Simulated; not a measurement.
# Re2Mn2S8, PBE: a self-consistent calculation at fixed positions

Program: an electronic-structure code (development build), plane waves with its own PAW datasets. The cell is a known structure type with other elements put in, at an estimated volume. It was generated, and needn't be a real material.

## Input

Lengths are in Å, energies in eV and positions fractional. Keys for the starting density, mixing and convergence are left out.

```yaml
crystal:
  lattice:
    - [6.015033, 0.0, 0.0]
    - [0.0, 7.054155, 0.0]
    - [-0.306639, 0.0, 6.35598]
  atoms:
    - { symbol: Re, position: [0.0, 0.16966, 0.25] }
    - { symbol: Re, position: [0.0, 0.83034, 0.75] }
    - { symbol: Mn, position: [0.5, 0.6811, 0.25] }
    - { symbol: Mn, position: [0.5, 0.3189, 0.75] }
    - { symbol: S, position: [0.2078, 0.1056, 0.9375] }
    - { symbol: S, position: [0.7922, 0.1056, 0.5625] }
    - { symbol: S, position: [0.7922, 0.8944, 0.0625] }
    - { symbol: S, position: [0.2078, 0.8944, 0.4375] }
    - { symbol: S, position: [0.2595, 0.3712, 0.3881] }
    - { symbol: S, position: [0.7405, 0.3712, 0.1119] }
    - { symbol: S, position: [0.7405, 0.6288, 0.6119] }
    - { symbol: S, position: [0.2595, 0.6288, 0.8881] }
kpoints:
  mp_grid: { grid: [3, 3, 3], shift: [0.5, 0.0, 0.0] }
magnetization:
  spin_polarized: false
scf:
  occupations: { method: fermi_dirac }
  lower_state_search: "off"
hamiltonian:
  pseudopotentials: { kind: paw }
  xc: pbe
basis:
  ecutwfc: 420
```

## Result

- Free energy: -36747.6490 eV per cell, -3062.3041 eV per atom (its zero depends on the PAW datasets)
- Energy extrapolated to zero smearing: -36747.3297 eV per cell
- Valence electrons: 108
- k-points at the start of the run: 10
- Spin: not polarised

Electrons near each atom are the smooth valence density's integral over a sphere (radii in Å: Re 1.40, Mn 1.40, S 1.32). The spheres may overlap, only waves up to 11 Å⁻¹ are summed, and the values aren't ionic charges.

| Atom | Electrons |
|---|---|
| Re 1 | 13.67 |
| Re 2 | 13.67 |
| Mn 3 | 13.85 |
| Mn 4 | 13.85 |
| S 5 | 5.23 |
| S 6 | 5.23 |
| S 7 | 5.23 |
| S 8 | 5.23 |
| S 9 | 5.25 |
| S 10 | 5.25 |
| S 11 | 5.25 |
| S 12 | 5.25 |

Long-wave Fourier components of the smooth valence density, as its integral over the cell times exp(-iG·r), in electrons:

| h k l | d, Å | Re | Im |
|---|---|---|---|
| 0 1 0 | 7.054 | 3.20 | 0.00 |
| 1 0 0 | 6.008 | 2.40 | 0.00 |
| 0 1 1 | 4.722 | -1.05 | 0.00 |
| 0 1 -1 | 4.722 | 1.05 | 0.00 |
| 1 1 0 | 4.574 | 25.3 | 0.00 |
| 1 -1 0 | 4.574 | 25.3 | 0.00 |
| 1 1 -1 | 3.779 | 37.2 | 0.00 |
| 1 -1 -1 | 3.779 | -37.2 | 0.00 |
| 1 1 1 | 3.650 | -36.3 | 0.00 |
| 1 -1 1 | 3.650 | 36.3 | 0.00 |
| 0 2 0 | 3.527 | -22.2 | 0.00 |
| 0 0 2 | 3.178 | -28.6 | 0.00 |
| 0 2 1 | 3.084 | -19.2 | 0.00 |
| 0 2 -1 | 3.084 | 19.2 | 0.00 |

This state isn't known to be the ground state.
